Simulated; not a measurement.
# Sc4Ru4, RPBE with spin-orbit coupling: a self-consistent calculation at fixed positions

Program: an electronic-structure code (development build), plane waves with its own PAW datasets. The cell is strained, with displaced atoms. It was generated, and needn't be a real material.

## Input

Lengths are in Å, energies in eV and positions fractional. Keys for the starting density, mixing and convergence are left out.

```yaml
crystal:
  lattice:
    - [3.222641, 3.150419, -3.431028]
    - [-3.453865, 3.416411, 3.465796]
    - [3.202009, -0.098228, 3.312168]
  atoms:
    - { symbol: Sc, position: [0.286446, 0.253849, 0.4978] }
    - { symbol: Sc, position: [0.714434, 0.708245, 0.47002] }
    - { symbol: Sc, position: [0.463085, 0.000383, 0.028006] }
    - { symbol: Sc, position: [0.980858, 0.488513, 0.007865] }
    - { symbol: Ru, position: [0.97454, 0.994474, 0.029061] }
    - { symbol: Ru, position: [0.503414, 0.535779, 0.997237] }
    - { symbol: Ru, position: [0.727988, 0.282693, 0.540228] }
    - { symbol: Ru, position: [0.23657, 0.747785, 0.536959] }
kpoints:
  mp_grid: { grid: [4, 3, 4], shift: [0.0, 0.0, 0.0] }
magnetization:
  noncollinear: true
  spin_orbit: true
scf:
  occupations: { method: fermi_dirac }
hamiltonian:
  pseudopotentials: { kind: paw_fr }
  xc: rpbe
basis:
  ecutwfc: 420
```

## Result

- Free energy: -32113.5214 eV per cell, -4014.1902 eV per atom (its zero depends on the PAW datasets)
- Energy extrapolated to zero smearing: -32113.3984 eV per cell
- Valence electrons: 108
- k-points at the start of the run: 26
- Spin: spinor wavefunctions, with every site's spin moment under 0.01 μB

Electrons near each atom are the smooth valence density's integral over a sphere (radii in Å: Sc 1.40, Ru 1.40). The spheres may overlap, only waves up to 11 Å⁻¹ are summed, and the values aren't ionic charges.

| Atom | Electrons |
|---|---|
| Sc 1 | 9.78 |
| Sc 2 | 9.88 |
| Sc 3 | 9.67 |
| Sc 4 | 9.70 |
| Ru 5 | 14.98 |
| Ru 6 | 15.15 |
| Ru 7 | 15.18 |
| Ru 8 | 15.04 |

Long-wave Fourier components of the smooth valence density, as its integral over the cell times exp(-iG·r), in electrons:

| h k l | d, Å | Re | Im |
|---|---|---|---|
| 0 1 0 | 5.561 | -5.23 | 2.86 |
| 1 0 0 | 5.271 | -4.75 | 1.39 |
| 1 -1 0 | 4.791 | 0.52 | -5.59 |
| 0 0 1 | 4.601 | 0.51 | 0.45 |
| 0 1 -1 | 3.575 | 3.03 | 5.82 |
| 1 0 -1 | 3.564 | 2.68 | 2.58 |
| 0 1 1 | 3.516 | 5.74 | -0.95 |
| 1 -1 -1 | 3.378 | 12.9 | 14.2 |
| 1 0 1 | 3.376 | 4.67 | 0.22 |
| 1 1 0 | 3.277 | 15.3 | -4.59 |
| 1 -1 1 | 3.262 | 14.3 | 0.83 |
| 1 -2 0 | 2.938 | 4.74 | -3.11 |
| 2 -1 0 | 2.808 | -1.53 | 4.00 |
| 0 2 0 | 2.780 | 0.56 | -1.78 |

This state isn't known to be the ground state.
